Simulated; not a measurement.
# Cl6Cs2Ag2, PBE: a self-consistent calculation at fixed positions

Program: an electronic-structure code (development build), plane waves with its own PAW datasets. The cell matches entry 1509779 of the Crystallography Open Database, at 1.011 times its volume per atom.

## Input

Lengths are in Å, energies in eV and positions fractional. Keys for the starting density, mixing and convergence are left out.

```yaml
crystal:
  lattice:
    - [0.0, 7.248251, 0.0]
    - [7.248251, 0.0, 0.0]
    - [3.624125, 3.624125, -5.431446]
  atoms:
    - { symbol: Cl, position: [0.2164, 0.2164, 0.0] }
    - { symbol: Cl, position: [0.2164, 0.7836, 0.0] }
    - { symbol: Cl, position: [0.7836, 0.7836, 0.0] }
    - { symbol: Cl, position: [0.7836, 0.2164, 0.0] }
    - { symbol: Cs, position: [0.75, 0.25, 0.5] }
    - { symbol: Cs, position: [0.25, 0.75, 0.5] }
    - { symbol: Ag, position: [0.5, 0.5, 0.0] }
    - { symbol: Ag, position: [0.0, 0.0, 0.0] }
    - { symbol: Cl, position: [0.2904, 0.2904, 0.4192] }
    - { symbol: Cl, position: [0.7096, 0.7096, 0.5808] }
kpoints:
  mp_grid: { grid: [3, 3, 4], shift: [0.0, 0.0, 0.5] }
magnetization:
  spin_polarized: false
scf:
  occupations: { method: fermi_dirac }
  lower_state_search: "off"
hamiltonian:
  pseudopotentials: { kind: paw }
  xc: pbe
basis:
  ecutwfc: 420
```

## Result

- Free energy: -33009.8998 eV per cell, -3300.9900 eV per atom (its zero depends on the PAW datasets)
- Energy extrapolated to zero smearing: -33009.8939 eV per cell
- Valence electrons: 98
- k-points at the start of the run: 12
- Spin: not polarised

Electrons near each atom are the smooth valence density's integral over a sphere (radii in Å: Cl 1.28, Cs 1.40, Ag 1.40). The spheres may overlap, only waves up to 11 Å⁻¹ are summed, and the values aren't ionic charges.

| Atom | Electrons |
|---|---|
| Cl 1 | 6.28 |
| Cl 2 | 6.28 |
| Cl 3 | 6.28 |
| Cl 4 | 6.28 |
| Cs 5 | 6.68 |
| Cs 6 | 6.68 |
| Ag 7 | 18.12 |
| Ag 8 | 18.56 |
| Cl 9 | 6.27 |
| Cl 10 | 6.27 |

Long-wave Fourier components of the smooth valence density, as its integral over the cell times exp(-iG·r), in electrons:

| h k l | d, Å | Re | Im |
|---|---|---|---|
| 0 1 0 | 6.029 | 1.90 | 0.00 |
| 0 1 1 | 6.029 | 1.90 | 0.00 |
| 1 0 0 | 6.029 | 1.90 | 0.00 |
| 1 0 1 | 6.029 | 1.90 | 0.00 |
| 0 0 1 | 5.431 | 33.3 | 0.00 |
| 1 1 1 | 5.125 | 32.7 | 0.00 |
| 1 -1 0 | 5.125 | 32.7 | 0.00 |
| 1 1 2 | 3.728 | 29.9 | 0.00 |
| 1 1 0 | 3.728 | 29.9 | 0.00 |
| 1 -1 1 | 3.728 | 29.9 | 0.00 |
| 1 -1 -1 | 3.728 | 29.9 | 0.00 |
| 0 2 1 | 3.624 | 29.2 | 0.00 |
| 2 0 1 | 3.624 | 29.2 | 0.00 |
| 0 1 2 | 3.239 | 8.59 | 0.00 |

This state isn't known to be the ground state.
